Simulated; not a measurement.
# AlLuSi, PBE: a self-consistent calculation at fixed positions

Program: an electronic-structure code (development build), plane waves with its own PAW datasets. The cell is a known structure type with other elements put in, then strained and with its atoms displaced. It was generated, and needn't be a real material.

## Input

Lengths are in Å, energies in eV and positions fractional. Keys for the starting density, mixing and convergence are left out.

```yaml
crystal:
  lattice:
    - [0.000936, 3.147997, 3.151994]
    - [3.112542, 0.039954, 3.112975]
    - [3.161292, 3.157729, -0.008796]
  atoms:
    - { symbol: Al, position: [0.000768, 0.991508, 0.009508] }
    - { symbol: Lu, position: [0.498819, 0.500091, 0.48798] }
    - { symbol: Si, position: [0.248057, 0.24555, 0.232009] }
kpoints:
  mp_grid: { grid: [5, 5, 5], shift: [0.0, 0.5, 0.0] }
magnetization:
  spin_polarized: false
scf:
  occupations: { method: fermi_dirac }
  lower_state_search: "off"
hamiltonian:
  pseudopotentials: { kind: paw }
  xc: pbe
basis:
  ecutwfc: 420
```

## Result

- Free energy: -15906.1856 eV per cell, -5302.0619 eV per atom (its zero depends on the PAW datasets)
- Energy extrapolated to zero smearing: -15906.1584 eV per cell
- Valence electrons: 32
- k-points at the start of the run: 63
- Spin: not polarised

Electrons near each atom are the smooth valence density's integral over a sphere (radii in Å: Al 1.40, Lu 1.40, Si 1.40). The spheres may overlap, only waves up to 11 Å⁻¹ are summed, and the values aren't ionic charges.

| Atom | Electrons |
|---|---|
| Al 1 | 2.06 |
| Lu 2 | 23.07 |
| Si 3 | 3.53 |

Long-wave Fourier components of the smooth valence density, as its integral over the cell times exp(-iG·r), in electrons:

| h k l | d, Å | Re | Im |
|---|---|---|---|
| 0 0 1 | 3.646 | -17.8 | -3.18 |
| 1 1 1 | 3.633 | -18.3 | 0.06 |
| 1 0 0 | 3.631 | -18.0 | -1.82 |
| 0 1 0 | 3.571 | -17.9 | -1.55 |
| 1 1 0 | 3.136 | 16.9 | 0.09 |
| 0 1 1 | 3.136 | 16.9 | 1.11 |
| 1 0 1 | 3.132 | 16.8 | 1.25 |
| 1 0 -1 | 2.235 | 14.1 | -0.97 |
| 1 1 2 | 2.234 | 13.9 | 2.25 |
| 2 1 1 | 2.227 | 14.0 | 1.28 |
| 0 1 -1 | 2.206 | 13.8 | -1.05 |
| 1 2 1 | 2.201 | 13.8 | 1.16 |
| 1 -1 0 | 2.199 | 13.8 | 0.10 |
| 0 1 2 | 1.905 | -11.9 | -1.90 |

This state isn't known to be the ground state.
